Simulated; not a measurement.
# Se7InSr4Ge2, r2SCAN: a self-consistent calculation at fixed positions

Program: an electronic-structure code (development build), plane waves with its own PAW datasets. The cell is a crystal's, with a point defect. It was generated, and needn't be a real material.

## Input

Lengths are in Å, energies in eV and positions fractional. Keys for the starting density, mixing and convergence are left out.

```yaml
crystal:
  lattice:
    - [-10.101406, -0.030118, 0.13673]
    - [-0.064705, -5.231235, 3.678548]
    - [-0.033828, 5.202861, 3.638182]
  atoms:
    - { symbol: Se, position: [0.442217, 0.141822, 0.568379] }
    - { symbol: Se, position: [0.562449, 0.593823, 0.133275] }
    - { symbol: Se, position: [0.067464, 0.128632, 0.580409] }
    - { symbol: In, position: [0.93991, 0.585713, 0.175308] }
    - { symbol: Sr, position: [0.745603, 0.362224, 0.729718] }
    - { symbol: Sr, position: [0.253437, 0.751636, 0.38414] }
    - { symbol: Se, position: [0.739803, 0.823002, 0.657652] }
    - { symbol: Se, position: [0.263615, 0.703569, 0.853738] }
    - { symbol: Ge, position: [0.754095, 0.757297, 0.29817] }
    - { symbol: Ge, position: [0.24658, 0.333741, 0.746586] }
    - { symbol: Se, position: [0.75478, 0.139792, 0.268575] }
    - { symbol: Se, position: [0.23271, 0.256525, 0.134219] }
    - { symbol: Sr, position: [0.026079, 0.006296, 0.982455] }
    - { symbol: Sr, position: [0.491294, 0.005851, 0.00054] }
kpoints:
  mp_grid: { grid: [2, 3, 3], shift: [0.0, 0.5, 0.0] }
magnetization:
  spin_polarized: false
scf:
  occupations: { method: cold, width: 0.0236 }
  lower_state_search: "off"
hamiltonian:
  pseudopotentials: { kind: paw }
  xc: r2scan
basis:
  ecutwfc: 500
```

## Result

- Free energy: -66799.1678 eV per cell, -4771.3691 eV per atom (its zero depends on the PAW datasets)
- Energy extrapolated to zero smearing: -66799.1681 eV per cell
- Valence electrons: 193
- k-points at the start of the run: 10
- Spin: not polarised

Electrons near each atom are the smooth valence density's integral over a sphere (radii in Å: Se 1.40, In 1.40, Sr 1.40, Ge 1.40). The spheres may overlap, only waves up to 11 Å⁻¹ are summed, and the values aren't ionic charges.

| Atom | Electrons |
|---|---|
| Se 1 | 15.10 |
| Se 2 | 15.16 |
| Se 3 | 15.16 |
| In 4 | 11.75 |
| Sr 5 | 8.04 |
| Sr 6 | 8.03 |
| Se 7 | 15.26 |
| Se 8 | 15.26 |
| Ge 9 | 13.67 |
| Ge 10 | 13.16 |
| Se 11 | 15.14 |
| Se 12 | 15.18 |
| Sr 13 | 8.13 |
| Sr 14 | 8.03 |

Long-wave Fourier components of the smooth valence density, as its integral over the cell times exp(-iG·r), in electrons:

| h k l | d, Å | Re | Im |
|---|---|---|---|
| 1 0 0 | 10.098 | -3.35 | -3.25 |
| 0 1 0 | 6.011 | 13.4 | -3.83 |
| 0 0 1 | 5.968 | 2.54 | -5.49 |
| 1 1 0 | 5.224 | -21.9 | 0.03 |
| 0 1 -1 | 5.217 | -30.6 | 2.73 |
| 1 0 1 | 5.181 | 24.0 | -13.5 |
| 1 -1 0 | 5.108 | 27.9 | 9.92 |
| 1 0 -1 | 5.096 | -29.4 | -11.4 |
| 2 0 0 | 5.049 | -41.9 | -7.02 |
| 1 1 -1 | 4.646 | 12.5 | -8.37 |
| 1 -1 1 | 4.624 | -5.64 | 2.85 |
| 2 1 0 | 3.916 | 6.53 | -10.1 |
| 2 0 1 | 3.891 | 6.12 | -8.86 |
| 2 0 -1 | 3.820 | 5.68 | 1.04 |

This state isn't known to be the ground state.
